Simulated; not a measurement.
# CoW2B2, PBE: a self-consistent calculation at fixed positions

Program: an electronic-structure code (development build), plane waves with its own PAW datasets. The cell is disordered. It was generated, and needn't be a real material.

## Input

Lengths are in Å, energies in eV and positions fractional. Keys for the starting density, mixing and convergence are left out.

```yaml
crystal:
  lattice:
    - [3.816869, -0.587089, 0.129715]
    - [0.294598, 3.70416, 0.036776]
    - [0.24696, 0.471438, 3.598765]
  atoms:
    - { symbol: Co, position: [0.866955, 0.2781, 0.965181] }
    - { symbol: W, position: [0.218579, 0.856521, 0.76533] }
    - { symbol: W, position: [0.725055, 0.633225, 0.41614] }
    - { symbol: B, position: [0.22647, 0.478813, 0.256965] }
    - { symbol: B, position: [0.428076, 0.068727, 0.214539] }
kpoints:
  mp_grid: { grid: [5, 5, 5], shift: [0.0, 0.5, 0.5] }
magnetization:
  spin_polarized: false
scf:
  occupations: { method: methfessel_paxton, width: 0.1795 }
  lower_state_search: "off"
hamiltonian:
  pseudopotentials: { kind: paw }
  xc: pbe
basis:
  ecutwfc: 420
```

## Result

- Free energy: -26202.9714 eV per cell, -5240.5943 eV per atom (its zero depends on the PAW datasets)
- Energy extrapolated to zero smearing: -26202.9709 eV per cell
- Valence electrons: 51
- k-points at the start of the run: 63
- Spin: not polarised

Electrons near each atom are the smooth valence density's integral over a sphere (radii in Å: Co 1.39, W 1.40, B 1.15). The spheres may overlap, only waves up to 11 Å⁻¹ are summed, and the values aren't ionic charges.

| Atom | Electrons |
|---|---|
| Co 1 | 18.03 |
| W 2 | 13.27 |
| W 3 | 13.28 |
| B 4 | 3.55 |
| B 5 | 3.61 |

Long-wave Fourier components of the smooth valence density, as its integral over the cell times exp(-iG·r), in electrons:

| h k l | d, Å | Re | Im |
|---|---|---|---|
| 1 0 0 | 3.837 | 8.34 | 7.78 |
| 0 1 0 | 3.664 | -3.04 | -0.83 |
| 0 0 1 | 3.584 | 6.95 | 3.78 |
| 0 1 1 | 2.781 | 1.63 | -9.54 |
| 1 -1 0 | 2.771 | -9.91 | -2.04 |
| 1 0 1 | 2.749 | 14.7 | 6.89 |
| 1 1 0 | 2.543 | 7.19 | -15.4 |
| 1 0 -1 | 2.506 | 2.87 | -1.39 |
| 0 1 -1 | 2.388 | 2.17 | -18.6 |
| 1 1 1 | 2.259 | 12.1 | 3.26 |
| 1 -1 -1 | 2.245 | -14.0 | 13.7 |
| 1 -1 1 | 2.143 | -10.8 | 0.70 |
| 1 1 -1 | 1.929 | 5.51 | -11.0 |
| 2 0 0 | 1.919 | -7.62 | 6.96 |

This state isn't known to be the ground state.
